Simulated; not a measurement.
# DyCl2, r2SCAN: a self-consistent calculation at fixed positions

Program: an electronic-structure code (development build), plane waves with its own PAW datasets. The cell is a known structure type with other elements put in, at an estimated volume. It was generated, and needn't be a real material.

## Input

Lengths are in Å, energies in eV and positions fractional. Keys for the starting density, mixing and convergence are left out.

```yaml
crystal:
  lattice:
    - [0.0, 3.36049278, 3.36049278]
    - [3.36049278, 0.0, 3.36049278]
    - [3.36049278, 3.36049278, 0.0]
  atoms:
    - { symbol: Dy, position: [0.0, 0.0, 0.0], spin: 4.0 }
    - { symbol: Cl, position: [0.25, 0.25, 0.25] }
    - { symbol: Cl, position: [0.75, 0.75, 0.75] }
kpoints:
  mp_grid: { grid: [5, 5, 5], shift: [0.0, 0.0, 0.0] }
magnetization:
  spin_polarized: true
scf:
  occupations: { method: fermi_dirac }
hamiltonian:
  pseudopotentials: { kind: paw }
  xc: r2scan
basis:
  ecutwfc: 500
```

## Result

- Free energy: -12792.7791 eV per cell, -4264.2597 eV per atom (its zero depends on the PAW datasets)
- Energy extrapolated to zero smearing: -12792.7502 eV per cell
- Valence electrons: 34
- k-points at the start of the run: 63 (the crystal's symmetry wasn't imposed)
- Spin: collinear
- Total spin moment of the cell: about 4.2 μB

Electrons near each atom are the smooth valence density's integral over a sphere (radii in Å: Dy 1.40, Cl 1.28). The spheres may overlap, only waves up to 11 Å⁻¹ are summed, and the values aren't ionic charges. The spin moments are the program's own, from other spheres that don't overlap.

| Atom | Electrons | Spin moment, μB |
|---|---|---|
| Dy 1 | 17.83 | 4.12 |
| Cl 2 | 6.30 | -0.01 |
| Cl 3 | 6.30 | -0.01 |

Long-wave Fourier components of the smooth valence density, as the integral over the cell of the density times exp(-iG·r), in electrons:

| h k l | d, Å | Re | Im |
|---|---|---|---|
| 0 0 1 | 3.880 | 14.8 | 0.00 |
| 0 1 0 | 3.880 | 14.8 | 0.00 |
| 1 0 0 | 3.880 | 14.8 | 0.00 |
| 1 1 1 | 3.880 | 14.8 | 0.00 |
| 0 1 1 | 3.361 | 5.51 | 0.00 |
| 1 0 1 | 3.361 | 5.51 | 0.00 |
| 1 1 0 | 3.361 | 5.51 | 0.00 |
| 0 1 -1 | 2.376 | 15.2 | 0.00 |
| 1 0 -1 | 2.376 | 15.2 | 0.00 |
| 1 1 2 | 2.376 | 15.2 | 0.00 |
| 1 2 1 | 2.376 | 15.2 | 0.00 |
| 1 -1 0 | 2.376 | 15.2 | 0.00 |
| 2 1 1 | 2.376 | 15.2 | 0.00 |
| 0 1 2 | 2.026 | 8.95 | 0.00 |

This state isn't known to be the ground state. An open f shell has many self-consistent states, and a run often ends in a higher one.
